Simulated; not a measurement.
# SeClS3Cu3, LDA +U with spin-orbit coupling: a self-consistent calculation at fixed positions

Program: an electronic-structure code (development build), plane waves with its own PAW datasets. The cell is a known structure type with other elements put in, then strained and with its atoms displaced. It was generated, and needn't be a real material.

## Input

Lengths are in Å, energies in eV and positions fractional. Keys for the starting density, mixing and convergence are left out.

```yaml
crystal:
  lattice:
    - [3.685908, 2.064754, 3.416344]
    - [-3.685525, 2.069672, 3.412924]
    - [0.00445, -4.193221, 3.45067]
  atoms:
    - { symbol: Se, position: [0.252284, 0.259956, 0.254346] }
    - { symbol: Cl, position: [0.566564, 0.579286, 0.579876] }
    - { symbol: S, position: [0.957633, 0.460427, 0.969475] }
    - { symbol: S, position: [0.982734, 0.973068, 0.456116] }
    - { symbol: S, position: [0.45563, 0.98225, 0.969495] }
    - { symbol: Cu, position: [0.773022, 0.199747, 0.768298], spin: 1, spin_axis: [0.00082, -0.77216, 0.63542] }
    - { symbol: Cu, position: [0.777983, 0.771325, 0.199087], spin: 1, spin_axis: [0.00082, -0.77216, 0.63542] }
    - { symbol: Cu, position: [0.187222, 0.766599, 0.768939], spin: 1, spin_axis: [0.00082, -0.77216, 0.63542] }
kpoints:
  mp_grid: { grid: [4, 4, 4], shift: [0.5, 0.0, 0.5] }
magnetization:
  noncollinear: true
  spin_orbit: true
scf:
  occupations: { method: fermi_dirac, width: 0.0845 }
hamiltonian:
  pseudopotentials: { kind: paw_fr }
  xc: lda
  hubbard:
    projectors: all-electron-ortho-atomic
    sites: [{ species: Cu, l: d, u_eff: 5.6 }]
total_charge: -2
basis:
  ecutwfc: 420
```

## Result

- Free energy: -28687.8354 eV per cell, -3585.9794 eV per atom (its zero depends on the PAW datasets)
- Energy extrapolated to zero smearing: -28687.7769 eV per cell
- Valence electrons: 100
- k-points at the start of the run: 64
- Spin: spinor wavefunctions, with every site's spin moment under 0.01 μB

Electrons near each atom are the smooth valence density's integral over a sphere (radii in Å: Se 1.40, Cl 1.28, S 1.32, Cu 1.40). The spheres may overlap, only waves up to 11 Å⁻¹ are summed, and the values aren't ionic charges.

| Atom | Electrons |
|---|---|
| Se 1 | 15.12 |
| Cl 2 | 6.32 |
| S 3 | 5.52 |
| S 4 | 5.49 |
| S 5 | 5.45 |
| Cu 6 | 18.85 |
| Cu 7 | 18.78 |
| Cu 8 | 18.85 |

Eigenvalues of the Hubbard occupation matrices (spin and orbital together):

- Cu 6 3d: 0.98 0.98 0.98 0.98 0.99 0.99 0.99 0.99 1.00 1.00
- Cu 7 3d: 0.98 0.98 0.99 0.99 0.99 0.99 0.99 0.99 1.00 1.00
- Cu 8 3d: 0.98 0.98 0.98 0.98 0.99 0.99 0.99 0.99 1.00 1.00

Long-wave Fourier components of the smooth valence density, as its integral over the cell times exp(-iG·r), in electrons:

| h k l | d, Å | Re | Im |
|---|---|---|---|
| 0 1 0 | 5.390 | 8.31 | 6.92 |
| 1 0 0 | 5.389 | 11.4 | 7.07 |
| 0 0 1 | 5.374 | 8.81 | 7.33 |
| 1 0 1 | 4.010 | 2.88 | 6.27 |
| 0 1 1 | 4.005 | 2.84 | 4.90 |
| 1 1 0 | 3.950 | 3.24 | 7.34 |
| 1 -1 0 | 3.686 | 0.78 | -1.13 |
| 0 1 -1 | 3.634 | 0.28 | 0.07 |
| 1 0 -1 | 3.630 | 1.24 | 0.35 |
| 1 1 1 | 3.426 | -10.8 | 56.1 |
| 1 -1 1 | 3.042 | -9.25 | -51.6 |
| 1 -1 -1 | 3.037 | -9.94 | 49.8 |
| 1 1 -1 | 2.985 | -9.97 | -49.9 |
| 0 2 0 | 2.695 | -40.6 | -0.70 |

This state isn't known to be the ground state.
